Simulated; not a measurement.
# F5KAgRb2, PBE: a self-consistent calculation at fixed positions

Program: an electronic-structure code (development build), plane waves with its own PAW datasets. The cell is a crystal's, with a point defect. It was generated, and needn't be a real material.

## Input

Lengths are in Å, energies in eV and positions fractional. Keys for the starting density, mixing and convergence are left out.

```yaml
crystal:
  lattice:
    - [-0.031057, 4.603086, 4.494153]
    - [4.422061, -0.050754, 4.513851]
    - [4.505168, 4.705891, -0.133862]
  atoms:
    - { symbol: F, position: [0.750294, 0.198717, 0.234621] }
    - { symbol: F, position: [0.270251, 0.716593, 0.257057] }
    - { symbol: F, position: [0.185677, 0.804661, 0.784088] }
    - { symbol: F, position: [0.765531, 0.217173, 0.774191] }
    - { symbol: F, position: [0.767702, 0.751579, 0.218047] }
    - { symbol: K, position: [0.512557, 0.471269, 0.504496] }
    - { symbol: Ag, position: [0.005743, 0.980748, 0.015266] }
    - { symbol: Rb, position: [0.245968, 0.281633, 0.274012] }
    - { symbol: Rb, position: [0.739388, 0.799713, 0.732315] }
kpoints:
  mp_grid: { grid: [4, 4, 4], shift: [0.0, 0.5, 0.0] }
magnetization:
  spin_polarized: false
scf:
  occupations: { method: fermi_dirac }
  lower_state_search: "off"
hamiltonian:
  pseudopotentials: { kind: paw }
  xc: pbe
basis:
  ecutwfc: 420
```

## Result

- Free energy: -19709.1070 eV per cell, -2189.9008 eV per atom (its zero depends on the PAW datasets)
- Energy extrapolated to zero smearing: -19709.0400 eV per cell
- Valence electrons: 81
- k-points at the start of the run: 32
- Spin: not polarised

Electrons near each atom are the smooth valence density's integral over a sphere (radii in Å: F 0.96, K 1.40, Ag 1.40, Rb 1.40). The spheres may overlap, only waves up to 11 Å⁻¹ are summed, and the values aren't ionic charges.

| Atom | Electrons |
|---|---|
| F 1 | 6.70 |
| F 2 | 6.66 |
| F 3 | 6.74 |
| F 4 | 6.66 |
| F 5 | 6.68 |
| K 6 | 7.96 |
| Ag 7 | 18.40 |
| Rb 8 | 7.44 |
| Rb 9 | 7.44 |

Long-wave Fourier components of the smooth valence density, as its integral over the cell times exp(-iG·r), in electrons:

| h k l | d, Å | Re | Im |
|---|---|---|---|
| 0 0 1 | 5.404 | 11.4 | -8.20 |
| 0 1 0 | 5.273 | 14.2 | 7.16 |
| 1 0 0 | 5.249 | 11.9 | 7.23 |
| 1 1 1 | 5.199 | 14.0 | 6.18 |
| 1 0 1 | 4.678 | 16.4 | 2.03 |
| 1 1 0 | 4.568 | 29.2 | 8.90 |
| 0 1 1 | 4.478 | 18.2 | 8.11 |
| 0 1 -1 | 3.323 | 22.0 | 0.07 |
| 1 1 2 | 3.252 | 11.0 | -1.43 |
| 1 0 -1 | 3.238 | 23.3 | -0.08 |
| 1 -1 0 | 3.217 | 12.0 | 0.21 |
| 2 1 1 | 3.216 | 20.9 | 2.83 |
| 1 2 1 | 3.159 | 22.2 | -0.66 |
| 1 0 2 | 2.845 | 10.9 | -6.79 |

This state isn't known to be the ground state.
